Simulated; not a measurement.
# PBO4, r2SCAN: a self-consistent calculation at fixed positions

Program: an electronic-structure code (development build), plane waves with its own PAW datasets. The cell is a known structure type with other elements put in, at an estimated volume, with no exact symmetry. It was generated, and needn't be a real material.

## Input

Lengths are in Å, energies in eV and positions fractional. Keys for the starting density, mixing and convergence are left out.

```yaml
crystal:
  lattice:
    - [0.00977923, 4.46241804, -0.00072514]
    - [4.43763736, 0.00977923, -0.01970267]
    - [2.23880877, 2.23665366, -3.38244642]
  atoms:
    - { symbol: P, position: [0.99047, 0.990754, 0.999419] }
    - { symbol: B, position: [0.742954, 0.255825, 0.48673] }
    - { symbol: O, position: [0.399202, 0.259633, 0.750249] }
    - { symbol: O, position: [0.725852, 0.13135, 0.265971] }
    - { symbol: O, position: [0.866899, 0.990854, 0.74937] }
    - { symbol: O, position: [0.000938, 0.6105, 0.261994] }
kpoints:
  mp_grid: { grid: [5, 5, 5], shift: [0.0, 0.5, 0.0] }
magnetization:
  spin_polarized: false
scf:
  occupations: { method: gaussian, width: 0.0299 }
  lower_state_search: "off"
hamiltonian:
  pseudopotentials: { kind: paw }
  xc: r2scan
basis:
  ecutwfc: 500
```

## Result

- Free energy: -3194.0423 eV per cell, -532.3404 eV per atom (its zero depends on the PAW datasets)
- Energy extrapolated to zero smearing: -3194.0423 eV per cell
- Valence electrons: 32
- k-points at the start of the run: 63
- Spin: not polarised

Electrons near each atom are the smooth valence density's integral over a sphere (radii in Å: P 1.39, B 1.15, O 0.95). The spheres may overlap, only waves up to 11 Å⁻¹ are summed, and the values aren't ionic charges.

| Atom | Electrons |
|---|---|
| P 1 | 8.87 |
| B 2 | 5.06 |
| O 3 | 5.98 |
| O 4 | 6.01 |
| O 5 | 6.03 |
| O 6 | 6.05 |

Long-wave Fourier components of the smooth valence density, as its integral over the cell times exp(-iG·r), in electrons:

| h k l | d, Å | Re | Im |
|---|---|---|---|
| 0 1 1 | 3.722 | 6.20 | 6.83 |
| 1 0 1 | 3.722 | 6.12 | -6.71 |
| 1 0 0 | 3.721 | 5.58 | 7.22 |
| 0 1 0 | 3.692 | 6.24 | -6.46 |
| 0 0 1 | 3.372 | -0.28 | -0.05 |
| 1 1 1 | 3.154 | -0.53 | 0.56 |
| 1 -1 0 | 3.140 | -0.71 | -0.79 |
| 1 1 2 | 2.311 | 0.56 | -10.8 |
| 1 -1 -1 | 2.305 | 1.85 | -10.9 |
| 1 1 0 | 2.296 | 1.08 | 11.2 |
| 1 -1 1 | 2.291 | 1.70 | 10.8 |
| 2 0 1 | 2.231 | -6.64 | 0.85 |
| 0 2 1 | 2.219 | -6.56 | 0.38 |
| 0 1 2 | 2.013 | -2.09 | 2.91 |

This state isn't known to be the ground state.
